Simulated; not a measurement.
# Ge2BLi4, PBE: a self-consistent calculation at fixed positions

Program: an electronic-structure code (development build), plane waves with its own PAW datasets. The cell is strained, with displaced atoms. It was generated, and needn't be a real material.

## Input

Lengths are in Å, energies in eV and positions fractional. Keys for the starting density, mixing and convergence are left out.

```yaml
crystal:
  lattice:
    - [4.285602, -0.027446, 0.008988]
    - [-2.16657, 3.772639, -0.014455]
    - [-2.138419, 1.250948, 6.097306]
  atoms:
    - { symbol: Ge, position: [0.433051, 0.614985, 0.2266] }
    - { symbol: Ge, position: [0.273825, 0.727716, 0.795981] }
    - { symbol: B, position: [0.12465, 0.865737, 0.375573] }
    - { symbol: Li, position: [0.837291, 0.16894, 0.503054] }
    - { symbol: Li, position: [0.693146, 0.294423, 0.107113] }
    - { symbol: Li, position: [0.993522, 0.010108, 0.991974] }
    - { symbol: Li, position: [0.545796, 0.446634, 0.635289] }
kpoints:
  mp_grid: { grid: [5, 5, 3], shift: [0.5, 0.5, 0.0] }
magnetization:
  spin_polarized: false
scf:
  occupations: { method: fermi_dirac }
  lower_state_search: "off"
hamiltonian:
  pseudopotentials: { kind: paw }
  xc: pbe
basis:
  ecutwfc: 420
```

## Result

- Free energy: -9563.8903 eV per cell, -1366.2700 eV per atom (its zero depends on the PAW datasets)
- Energy extrapolated to zero smearing: -9563.8494 eV per cell
- Valence electrons: 43
- k-points at the start of the run: 38
- Spin: not polarised

Electrons near each atom are the smooth valence density's integral over a sphere (radii in Å: Ge 1.40, B 1.15, Li 1.40). The spheres may overlap, only waves up to 11 Å⁻¹ are summed, and the values aren't ionic charges.

| Atom | Electrons |
|---|---|
| Ge 1 | 12.93 |
| Ge 2 | 12.90 |
| B 3 | 2.29 |
| Li 4 | 2.72 |
| Li 5 | 2.89 |
| Li 6 | 2.88 |
| Li 7 | 2.89 |

Long-wave Fourier components of the smooth valence density, as its integral over the cell times exp(-iG·r), in electrons:

| h k l | d, Å | Re | Im |
|---|---|---|---|
| 0 0 1 | 6.105 | 4.01 | -1.53 |
| 0 1 0 | 3.686 | -7.81 | 14.5 |
| 1 -1 -1 | 3.663 | -7.10 | 13.7 |
| 1 0 0 | 3.630 | -9.66 | -11.8 |
| 1 -1 0 | 3.473 | -4.70 | 10.4 |
| 0 1 1 | 3.471 | -3.36 | 8.24 |
| 1 0 -1 | 3.432 | -6.50 | -9.46 |
| 0 0 2 | 3.053 | -13.7 | 0.38 |
| 0 1 -1 | 2.913 | 2.43 | -0.84 |
| 1 -1 -2 | 2.889 | 4.00 | -2.86 |
| 1 0 1 | 2.881 | 4.38 | 2.67 |
| 1 -1 1 | 2.626 | 3.69 | -8.59 |
| 0 1 2 | 2.616 | 4.04 | -10.7 |
| 1 0 -2 | 2.603 | 5.01 | 7.91 |

This state isn't known to be the ground state.
